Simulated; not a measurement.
# Er4Rh4Sb2, r2SCAN: a self-consistent calculation at fixed positions

Program: an electronic-structure code (development build), plane waves with its own PAW datasets. The cell is a known structure type with other elements put in, then strained and with its atoms displaced. It was generated, and needn't be a real material.

## Input

Lengths are in Å, energies in eV and positions fractional. Keys for the starting density, mixing and convergence are left out.

```yaml
crystal:
  lattice:
    - [7.470933, -0.004428, -0.019613]
    - [-0.004428, 7.488442, 0.000196]
    - [-0.009191, 9.2e-05, 3.490677]
  atoms:
    - { symbol: Er, position: [0.167026, 0.669862, 0.503204] }
    - { symbol: Er, position: [0.32506, 0.169899, 0.492787] }
    - { symbol: Er, position: [0.831912, 0.330683, 0.497876] }
    - { symbol: Er, position: [0.665311, 0.828178, 0.493426] }
    - { symbol: Rh, position: [0.366858, 0.872921, 0.996662] }
    - { symbol: Rh, position: [0.129921, 0.373941, 0.028761] }
    - { symbol: Rh, position: [0.623543, 0.128752, 0.992811] }
    - { symbol: Rh, position: [0.8823, 0.626718, 0.00522] }
    - { symbol: Sb, position: [0.004439, 0.002455, 0.006069] }
    - { symbol: Sb, position: [0.491473, 0.502234, 0.993792] }
kpoints:
  mp_grid: { grid: [3, 3, 5], shift: [0.5, 0.5, 0.0] }
magnetization:
  spin_polarized: false
scf:
  occupations: { method: fermi_dirac, width: 0.1053 }
  lower_state_search: standard
hamiltonian:
  pseudopotentials: { kind: paw }
  xc: r2scan
basis:
  ecutwfc: 500
```

## Result

- Free energy: -87053.4561 eV per cell, -8705.3456 eV per atom (its zero depends on the PAW datasets)
- Energy extrapolated to zero smearing: -87052.6884 eV per cell
- Valence electrons: 186
- k-points at the start of the run: 23
- Spin: not polarised

Electrons near each atom are the smooth valence density's integral over a sphere (radii in Å: Er 1.40, Rh 1.40, Sb 1.40). The spheres may overlap, only waves up to 11 Å⁻¹ are summed, and the values aren't ionic charges.

| Atom | Electrons |
|---|---|
| Er 1 | 20.22 |
| Er 2 | 20.20 |
| Er 3 | 20.16 |
| Er 4 | 20.14 |
| Rh 5 | 16.46 |
| Rh 6 | 16.50 |
| Rh 7 | 16.42 |
| Rh 8 | 16.45 |
| Sb 9 | 13.17 |
| Sb 10 | 13.17 |

Long-wave Fourier components of the smooth valence density, as its integral over the cell times exp(-iG·r), in electrons:

| h k l | d, Å | Re | Im |
|---|---|---|---|
| 0 1 0 | 7.488 | -0.50 | 0.06 |
| 1 0 0 | 7.471 | 1.22 | -3.16 |
| 1 -1 0 | 5.292 | -21.8 | -0.05 |
| 1 1 0 | 5.286 | -21.4 | -0.17 |
| 0 2 0 | 3.744 | -16.0 | -0.81 |
| 2 0 0 | 3.735 | -14.3 | -0.74 |
| 0 0 1 | 3.491 | 4.39 | -3.04 |
| 1 -2 0 | 3.349 | 12.6 | -0.18 |
| 1 2 0 | 3.346 | -12.0 | -1.78 |
| 2 -1 0 | 3.344 | -13.9 | -3.56 |
| 2 1 0 | 3.341 | 11.6 | -0.05 |
| 1 0 -1 | 3.169 | 0.93 | 0.91 |
| 0 1 1 | 3.164 | -1.29 | 0.78 |
| 0 1 -1 | 3.164 | 1.67 | -0.86 |

This state isn't known to be the ground state.
